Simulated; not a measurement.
# Rb2SrNaF6, r2SCAN: a self-consistent calculation at fixed positions

Program: an electronic-structure code (development build), plane waves with its own PAW datasets. The cell is a known structure type with other elements put in, then strained and with its atoms displaced. It was generated, and needn't be a real material.

## Input

Lengths are in Å, energies in eV and positions fractional. Keys for the starting density, mixing and convergence are left out.

```yaml
crystal:
  lattice:
    - [-0.054223, 4.640521, 4.49019]
    - [4.32053, 0.047875, 4.388091]
    - [4.389628, 4.60752, -0.021222]
  atoms:
    - { symbol: Rb, position: [0.261173, 0.239595, 0.255909] }
    - { symbol: Rb, position: [0.750164, 0.740138, 0.756751] }
    - { symbol: Sr, position: [0.006012, 0.999768, 0.001298] }
    - { symbol: Na, position: [0.496303, 0.506601, 0.499552] }
    - { symbol: F, position: [0.764657, 0.233172, 0.236773] }
    - { symbol: F, position: [0.236327, 0.768379, 0.235245] }
    - { symbol: F, position: [0.240774, 0.759355, 0.749119] }
    - { symbol: F, position: [0.750356, 0.22577, 0.785656] }
    - { symbol: F, position: [0.235366, 0.232415, 0.772234] }
    - { symbol: F, position: [0.767845, 0.771139, 0.230288] }
kpoints:
  mp_grid: { grid: [4, 4, 4], shift: [0.5, 0.0, 0.5] }
magnetization:
  spin_polarized: false
scf:
  occupations: { method: fermi_dirac }
  lower_state_search: "off"
hamiltonian:
  pseudopotentials: { kind: paw }
  xc: r2scan
basis:
  ecutwfc: 500
```

## Result

- Free energy: -16468.3331 eV per cell, -1646.8333 eV per atom (its zero depends on the PAW datasets)
- Energy extrapolated to zero smearing: -16468.2082 eV per cell
- Valence electrons: 79
- k-points at the start of the run: 32
- Spin: not polarised

Electrons near each atom are the smooth valence density's integral over a sphere (radii in Å: Rb 1.40, Sr 1.40, Na 1.40, F 0.96). The spheres may overlap, only waves up to 11 Å⁻¹ are summed, and the values aren't ionic charges.

| Atom | Electrons |
|---|---|
| Rb 1 | 7.45 |
| Rb 2 | 7.45 |
| Sr 3 | 8.79 |
| Na 4 | 8.34 |
| F 5 | 6.72 |
| F 6 | 6.71 |
| F 7 | 6.70 |
| F 8 | 6.69 |
| F 9 | 6.71 |
| F 10 | 6.70 |

Long-wave Fourier components of the smooth valence density, as its integral over the cell times exp(-iG·r), in electrons:

| h k l | d, Å | Re | Im |
|---|---|---|---|
| 1 0 0 | 5.240 | 1.98 | -0.46 |
| 0 0 1 | 5.191 | 3.88 | -0.20 |
| 1 1 1 | 5.152 | 2.59 | -0.20 |
| 0 1 0 | 5.082 | 3.93 | 0.39 |
| 1 0 1 | 4.599 | 15.3 | 1.24 |
| 1 1 0 | 4.448 | 15.3 | 0.41 |
| 0 1 1 | 4.381 | 15.1 | -2.33 |
| 2 1 1 | 3.227 | 9.83 | -0.38 |
| 1 1 2 | 3.178 | 9.73 | -1.52 |
| 0 1 -1 | 3.169 | 10.2 | -0.46 |
| 1 -1 0 | 3.166 | 9.58 | -0.44 |
| 1 0 -1 | 3.166 | 9.62 | 1.97 |
| 1 2 1 | 3.078 | 9.35 | -0.38 |
| 2 0 1 | 2.771 | -2.32 | -0.80 |

This state isn't known to be the ground state.
